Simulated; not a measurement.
# W4Hf2, r2SCAN with spin-orbit coupling: a self-consistent calculation at fixed positions

Program: an electronic-structure code (development build), plane waves with its own PAW datasets. The cell is a known structure type with other elements put in, then strained and with its atoms displaced. It was generated, and needn't be a real material.

## Input

Lengths are in Å, energies in eV and positions fractional. Keys for the starting density, mixing and convergence are left out.

```yaml
crystal:
  lattice:
    - [0.006814, 3.7669, 3.8108]
    - [3.814045, -0.01295, 3.830565]
    - [3.804296, 3.776916, -0.003201]
  atoms:
    - { symbol: W, position: [0.582368, 0.608578, 0.665482], spin: 1, spin_axis: [0.70966, 0.70455, -0.0006] }
    - { symbol: W, position: [0.112587, 0.643305, 0.607838], spin: 1, spin_axis: [0.70966, 0.70455, -0.0006] }
    - { symbol: W, position: [0.622022, 0.609291, 0.133069], spin: 1, spin_axis: [0.70966, 0.70455, -0.0006] }
    - { symbol: W, position: [0.64179, 0.095793, 0.618337], spin: 1, spin_axis: [0.70966, 0.70455, -0.0006] }
    - { symbol: Hf, position: [0.007281, 0.995369, 0.002808] }
    - { symbol: Hf, position: [0.26789, 0.249574, 0.219449] }
kpoints:
  mp_grid: { grid: [4, 4, 4], shift: [0.0, 0.5, 0.5] }
magnetization:
  noncollinear: true
  spin_orbit: true
scf:
  occupations: { method: methfessel_paxton, width: 0.0619 }
hamiltonian:
  pseudopotentials: { kind: paw_fr }
  xc: r2scan
basis:
  ecutwfc: 500
```

## Result

- Free energy: -72907.5149 eV per cell, -12151.2525 eV per atom (its zero depends on the PAW datasets)
- Energy extrapolated to zero smearing: -72907.5148 eV per cell
- Valence electrons: 108
- k-points at the start of the run: 64
- Spin: spinor wavefunctions, with every site's spin moment under 0.01 μB

Electrons near each atom are the smooth valence density's integral over a sphere (radii in Å: W 1.40, Hf 1.40). The spheres may overlap, only waves up to 11 Å⁻¹ are summed, and the values aren't ionic charges.

| Atom | Electrons |
|---|---|
| W 1 | 12.71 |
| W 2 | 12.75 |
| W 3 | 12.68 |
| W 4 | 12.72 |
| Hf 5 | 23.91 |
| Hf 6 | 23.92 |

Long-wave Fourier components of the smooth valence density, as its integral over the cell times exp(-iG·r), in electrons:

| h k l | d, Å | Re | Im |
|---|---|---|---|
| 0 1 0 | 4.407 | 7.44 | -5.38 |
| 0 0 1 | 4.392 | 11.4 | -6.57 |
| 1 1 1 | 4.386 | 5.99 | 4.92 |
| 1 0 0 | 4.376 | 3.85 | -8.54 |
| 1 1 0 | 3.822 | 4.24 | 2.54 |
| 0 1 1 | 3.806 | -3.65 | -3.77 |
| 1 0 1 | 3.778 | -1.88 | -2.97 |
| 1 2 1 | 2.703 | 32.5 | -1.31 |
| 0 1 -1 | 2.695 | 31.4 | -3.36 |
| 1 0 -1 | 2.691 | 30.5 | -3.30 |
| 1 -1 0 | 2.682 | 32.2 | -1.88 |
| 1 1 2 | 2.680 | 31.3 | 6.41 |
| 2 1 1 | 2.679 | 32.4 | -4.46 |
| 1 2 0 | 2.308 | 18.2 | 24.6 |

This state isn't known to be the ground state.
